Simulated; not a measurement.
# SnMnF6, LDA +U with spin-orbit coupling: a self-consistent calculation at fixed positions

Program: an electronic-structure code (development build), plane waves with its own PAW datasets. The cell is strained, with displaced atoms. It was generated, and needn't be a real material.

## Input

Lengths are in Å, energies in eV and positions fractional. Keys for the starting density, mixing and convergence are left out.

```yaml
crystal:
  lattice:
    - [2.748994, 4.68978, -0.04903]
    - [-2.723747, 4.675203, -0.04475]
    - [-0.012144, -3.168819, 4.797506]
  atoms:
    - { symbol: Sn, position: [0.988156, 0.99392, 0.005565] }
    - { symbol: Mn, position: [0.525918, 0.497127, 0.487056], spin: 4.5, spin_axis: [0.63639, -0.36409, 0.68004] }
    - { symbol: F, position: [0.394366, 0.830023, 0.240801] }
    - { symbol: F, position: [0.013151, 0.424167, 0.25253] }
    - { symbol: F, position: [0.827839, 0.008451, 0.267278] }
    - { symbol: F, position: [0.593029, 0.200813, 0.756645] }
    - { symbol: F, position: [0.994351, 0.558274, 0.734736] }
    - { symbol: F, position: [0.196976, 0.999039, 0.772707] }
kpoints:
  mp_grid: { grid: [4, 4, 4], shift: [0.0, 0.5, 0.0] }
magnetization:
  noncollinear: true
  spin_orbit: true
scf:
  occupations: { method: fermi_dirac }
hamiltonian:
  pseudopotentials: { kind: paw_fr }
  xc: lda
  hubbard:
    projectors: all-electron-ortho-atomic
    sites: [{ species: Mn, l: d, u: 2.02, j: 0.96 }]
basis:
  ecutwfc: 420
```

## Result

- Free energy: -14484.1608 eV per cell, -1810.5201 eV per atom (its zero depends on the PAW datasets)
- Energy extrapolated to zero smearing: -14484.1608 eV per cell
- Valence electrons: 71
- k-points at the start of the run: 64
- Spin: spinor wavefunctions
- Total spin moment of the cell: about (3.2, -1.8, 3.4) μB

Electrons near each atom are the smooth valence density's integral over a sphere (radii in Å: Sn 1.40, Mn 1.40, F 0.96). The spheres may overlap, only waves up to 11 Å⁻¹ are summed, and the values aren't ionic charges. The spin moments are the program's own, under a smooth weight round each atom that overlaps its neighbours', so an atom can show some of a neighbour's spin and they needn't add up to the total.

| Atom | Electrons | Spin moment (x, y, z), μB |
|---|---|---|
| Sn 1 | 12.50 | 0.00, 0.00, 0.00 |
| Mn 2 | 13.31 | 2.78, -1.59, 2.97 |
| F 3 | 6.67 | 0.03, -0.02, 0.03 |
| F 4 | 6.62 | 0.02, -0.01, 0.02 |
| F 5 | 6.64 | 0.03, -0.02, 0.04 |
| F 6 | 6.63 | 0.02, -0.01, 0.02 |
| F 7 | 6.62 | 0.04, -0.02, 0.04 |
| F 8 | 6.61 | 0.01, -0.01, 0.01 |

Eigenvalues of the Hubbard occupation matrices (spin and orbital together):

- Mn 2 3d: 0.01 0.01 0.01 0.05 0.06 1.00 1.00 1.00 1.00 1.00

Long-wave Fourier components of the smooth valence density, as its integral over the cell times exp(-iG·r), in electrons:

| h k l | d, Å | Re | Im |
|---|---|---|---|
| 0 0 1 | 4.766 | -1.56 | -1.39 |
| 1 0 0 | 4.481 | 5.80 | 1.58 |
| 1 1 -1 | 4.476 | 4.63 | 3.01 |
| 0 1 0 | 4.465 | 4.30 | -1.27 |
| 1 0 -1 | 3.969 | 16.2 | -2.07 |
| 0 1 -1 | 3.951 | 16.3 | 1.22 |
| 1 1 0 | 3.881 | 17.1 | -1.70 |
| 1 1 -2 | 2.869 | 20.5 | -2.72 |
| 1 0 1 | 2.837 | 19.2 | -2.82 |
| 0 1 1 | 2.836 | 23.5 | -0.20 |
| 1 -1 0 | 2.736 | 2.86 | -2.19 |
| 2 1 -1 | 2.717 | 4.68 | -1.55 |
| 1 2 -1 | 2.705 | 2.34 | -1.36 |
| 1 0 -2 | 2.460 | -7.30 | 4.34 |

This state isn't known to be the ground state.
